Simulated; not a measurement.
# Rb2Br6Ru2, r2SCAN: a self-consistent calculation at fixed positions

Program: an electronic-structure code (development build), plane waves with its own PAW datasets. The cell is a known structure type with other elements put in, at an estimated volume. It was generated, and needn't be a real material.

## Input

Lengths are in Å, energies in eV and positions fractional. Keys for the starting density, mixing and convergence are left out.

```yaml
crystal:
  lattice:
    - [7.350499, 0.0, 0.0]
    - [-3.675249, 6.365722, 0.0]
    - [0.0, 0.0, 6.241847]
  atoms:
    - { symbol: Rb, position: [0.3333, 0.6667, 0.75] }
    - { symbol: Rb, position: [0.6666, 0.3333, 0.25] }
    - { symbol: Br, position: [0.1566, 0.8434, 0.25] }
    - { symbol: Br, position: [0.3132, 0.1566, 0.75] }
    - { symbol: Br, position: [0.1566, 0.3132, 0.25] }
    - { symbol: Br, position: [0.8434, 0.1566, 0.75] }
    - { symbol: Br, position: [0.6868, 0.8434, 0.25] }
    - { symbol: Br, position: [0.8434, 0.6868, 0.75] }
    - { symbol: Ru, position: [0.0, 0.0, 0.0] }
    - { symbol: Ru, position: [0.0, 0.0, 0.5] }
kpoints:
  mp_grid: { grid: [3, 3, 3], shift: [0.0, 0.0, 0.5] }
magnetization:
  spin_polarized: false
scf:
  occupations: { method: fermi_dirac }
  lower_state_search: "off"
hamiltonian:
  pseudopotentials: { kind: paw }
  xc: r2scan
basis:
  ecutwfc: 500
```

## Result

- Free energy: -35103.9154 eV per cell, -3510.3915 eV per atom (its zero depends on the PAW datasets)
- Energy extrapolated to zero smearing: -35103.9011 eV per cell
- Valence electrons: 92
- k-points at the start of the run: 8
- Spin: not polarised

Electrons near each atom are the smooth valence density's integral over a sphere (radii in Å: Rb 1.40, Br 1.40, Ru 1.40). The spheres may overlap, only waves up to 11 Å⁻¹ are summed, and the values aren't ionic charges.

| Atom | Electrons |
|---|---|
| Rb 1 | 7.43 |
| Rb 2 | 7.43 |
| Br 3 | 6.19 |
| Br 4 | 6.19 |
| Br 5 | 6.19 |
| Br 6 | 6.19 |
| Br 7 | 6.19 |
| Br 8 | 6.19 |
| Ru 9 | 15.15 |
| Ru 10 | 15.15 |

Long-wave Fourier components of the smooth valence density, as its integral over the cell times exp(-iG·r), in electrons:

| h k l | d, Å | Re | Im |
|---|---|---|---|
| 0 1 0 | 6.366 | 29.4 | 0.00 |
| 1 0 0 | 6.366 | 29.4 | 0.00 |
| 1 -1 0 | 6.366 | 29.4 | 0.00 |
| 0 1 1 | 4.457 | -3.39 | 0.00 |
| 0 1 -1 | 4.457 | 3.39 | 0.00 |
| 1 0 1 | 4.457 | 3.39 | 0.00 |
| 1 0 -1 | 4.457 | -3.39 | 0.00 |
| 1 -1 1 | 4.457 | -3.39 | 0.00 |
| 1 -1 -1 | 4.457 | 3.39 | 0.00 |
| 1 -2 0 | 3.675 | 25.1 | 0.00 |
| 1 1 0 | 3.675 | 25.1 | 0.00 |
| 2 -1 0 | 3.675 | 25.1 | 0.01 |
| 0 2 0 | 3.183 | 6.54 | 0.00 |
| 2 0 0 | 3.183 | 6.54 | 0.00 |

This state isn't known to be the ground state.
